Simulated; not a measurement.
# H2Sb2I2, PBE: a self-consistent calculation at fixed positions

Program: an electronic-structure code (development build), plane waves with its own PAW datasets. The cell is a known structure type with other elements put in, then strained and with its atoms displaced. It was generated, and needn't be a real material.

## Input

Lengths are in Å, energies in eV and positions fractional. Keys for the starting density, mixing and convergence are left out.

```yaml
crystal:
  lattice:
    - [6.917145, -0.02928, -0.037013]
    - [0.331542, 5.465283, 3.591475]
    - [-1.091846, -0.929317, 3.603776]
  atoms:
    - { symbol: H, position: [0.751371, 0.501895, 0.627159] }
    - { symbol: H, position: [0.249472, 0.486362, 0.390534] }
    - { symbol: Sb, position: [0.082444, 0.240842, 0.92929] }
    - { symbol: Sb, position: [0.913752, 0.747529, 0.067866] }
    - { symbol: I, position: [0.635979, 0.202987, 0.215922] }
    - { symbol: I, position: [0.360841, 0.799292, 0.789272] }
kpoints:
  mp_grid: { grid: [3, 3, 5], shift: [0.0, 0.0, 0.5] }
magnetization:
  spin_polarized: false
scf:
  occupations: { method: fermi_dirac }
  lower_state_search: "off"
hamiltonian:
  pseudopotentials: { kind: paw }
  xc: pbe
basis:
  ecutwfc: 420
```

## Result

- Free energy: -28022.1521 eV per cell, -4670.3587 eV per atom (its zero depends on the PAW datasets)
- Energy extrapolated to zero smearing: -28022.0859 eV per cell
- Valence electrons: 66
- k-points at the start of the run: 23
- Spin: not polarised

Electrons near each atom are the smooth valence density's integral over a sphere (radii in Å: H 0.66, Sb 1.40, I 1.40). The spheres may overlap, only waves up to 11 Å⁻¹ are summed, and the values aren't ionic charges.

| Atom | Electrons |
|---|---|
| H 1 | 0.47 |
| H 2 | 0.47 |
| Sb 3 | 12.69 |
| Sb 4 | 12.69 |
| I 5 | 14.98 |
| I 6 | 14.98 |

Long-wave Fourier components of the smooth valence density, as its integral over the cell times exp(-iG·r), in electrons:

| h k l | d, Å | Re | Im |
|---|---|---|---|
| 1 0 0 | 6.564 | 2.96 | 0.07 |
| 0 1 0 | 6.194 | 7.56 | -0.11 |
| 1 1 0 | 4.858 | 3.03 | -0.51 |
| 1 -1 0 | 4.219 | -11.9 | -0.69 |
| 1 0 -1 | 3.607 | -8.25 | -0.46 |
| 0 1 1 | 3.597 | -10.1 | 0.85 |
| 1 -1 -1 | 3.529 | 19.4 | -0.44 |
| 0 0 1 | 3.520 | 22.0 | 0.13 |
| 2 0 0 | 3.282 | 4.40 | 0.16 |
| 0 2 0 | 3.097 | -33.6 | -0.97 |
| 2 1 0 | 3.085 | -34.5 | -1.15 |
| 1 2 0 | 2.966 | 4.29 | -1.37 |
| 2 0 -1 | 2.894 | 20.3 | 0.72 |
| 1 1 1 | 2.879 | 18.1 | -0.34 |

This state isn't known to be the ground state.
